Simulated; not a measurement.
# MnO4Cl2, a composed functional +U: a self-consistent calculation at fixed positions

Program: an electronic-structure code (development build), plane waves with its own PAW datasets. The cell is a known structure type with other elements put in, at an estimated volume. It was generated, and needn't be a real material.

## Input

Lengths are in Å, energies in eV and positions fractional. Keys for the starting density, mixing and convergence are left out.

```yaml
crystal:
  lattice:
    - [0.0, 3.97916578, 0.0]
    - [3.97916578, 0.0, 0.0]
    - [1.98958339, 1.98958339, -6.07383448]
  atoms:
    - { symbol: Mn, position: [0.0, 0.0, 0.0] }
    - { symbol: O, position: [0.5, 0.0, 0.0] }
    - { symbol: O, position: [0.0, 0.5, 0.0] }
    - { symbol: Cl, position: [0.3529, 0.3529, 0.2942] }
    - { symbol: Cl, position: [0.6471, 0.6471, 0.7058] }
    - { symbol: O, position: [0.75, 0.25, 0.5] }
    - { symbol: O, position: [0.25, 0.75, 0.5] }
kpoints:
  mp_grid: { grid: [5, 5, 3], shift: [0.5, 0.5, 0.0] }
magnetization:
  spin_polarized: false
scf:
  occupations: { method: fermi_dirac }
  lower_state_search: "off"
hamiltonian:
  pseudopotentials: { kind: paw }
  xc: { exchange: rpbe, correlation: vwn5 }
  hubbard:
    projectors: all-electron-ortho-atomic
    sites:
      - { species: Mn, l: d, u_eff: 4.17 }
      - { species: O, l: p, u_eff: 6.14 }
basis:
  ecutwfc: 420
```

## Result

- Free energy: -8409.9494 eV per cell, -1201.4213 eV per atom (its zero depends on the PAW datasets)
- Energy extrapolated to zero smearing: -8409.8434 eV per cell
- Valence electrons: 53
- k-points at the start of the run: 24
- Spin: not polarised

Electrons near each atom are the smooth valence density's integral over a sphere (radii in Å: Mn 1.40, O 0.95, Cl 1.28). The spheres may overlap, only waves up to 11 Å⁻¹ are summed, and the values aren't ionic charges.

| Atom | Electrons |
|---|---|
| Mn 1 | 14.27 |
| O 2 | 5.63 |
| O 3 | 5.63 |
| Cl 4 | 5.80 |
| Cl 5 | 5.80 |
| O 6 | 5.29 |
| O 7 | 5.29 |

Eigenvalues of the Hubbard occupation matrices (for one spin):

- Mn 1 3d: 0.12 0.15 0.27 0.97 0.98
- O 2 2p: 0.81 0.83 0.85
- O 3 2p: 0.81 0.83 0.85
- O 6 2p: 0.42 0.86 0.92
- O 7 2p: 0.42 0.86 0.92

Long-wave Fourier components of the smooth valence density, as its integral over the cell times exp(-iG·r), in electrons:

| h k l | d, Å | Re | Im |
|---|---|---|---|
| 0 0 1 | 6.074 | 10.3 | 0.00 |
| 0 1 0 | 3.781 | 6.05 | 0.00 |
| 0 1 1 | 3.781 | 6.05 | 0.00 |
| 1 0 0 | 3.781 | 6.05 | 0.00 |
| 1 0 1 | 3.781 | 6.05 | 0.00 |
| 0 0 2 | 3.037 | 22.4 | 0.00 |
| 0 1 -1 | 2.838 | 15.6 | 0.00 |
| 1 0 -1 | 2.838 | 15.6 | 0.00 |
| 0 1 2 | 2.838 | 15.6 | 0.00 |
| 1 0 2 | 2.838 | 15.6 | 0.00 |
| 1 1 1 | 2.814 | -1.13 | 0.00 |
| 1 -1 0 | 2.814 | -1.51 | 0.00 |
| 1 1 0 | 2.553 | 7.26 | 0.00 |
| 1 1 2 | 2.553 | 7.26 | 0.00 |

A later search on this cell and these settings reached a state 43 meV per atom lower, so the state above isn't the ground state.
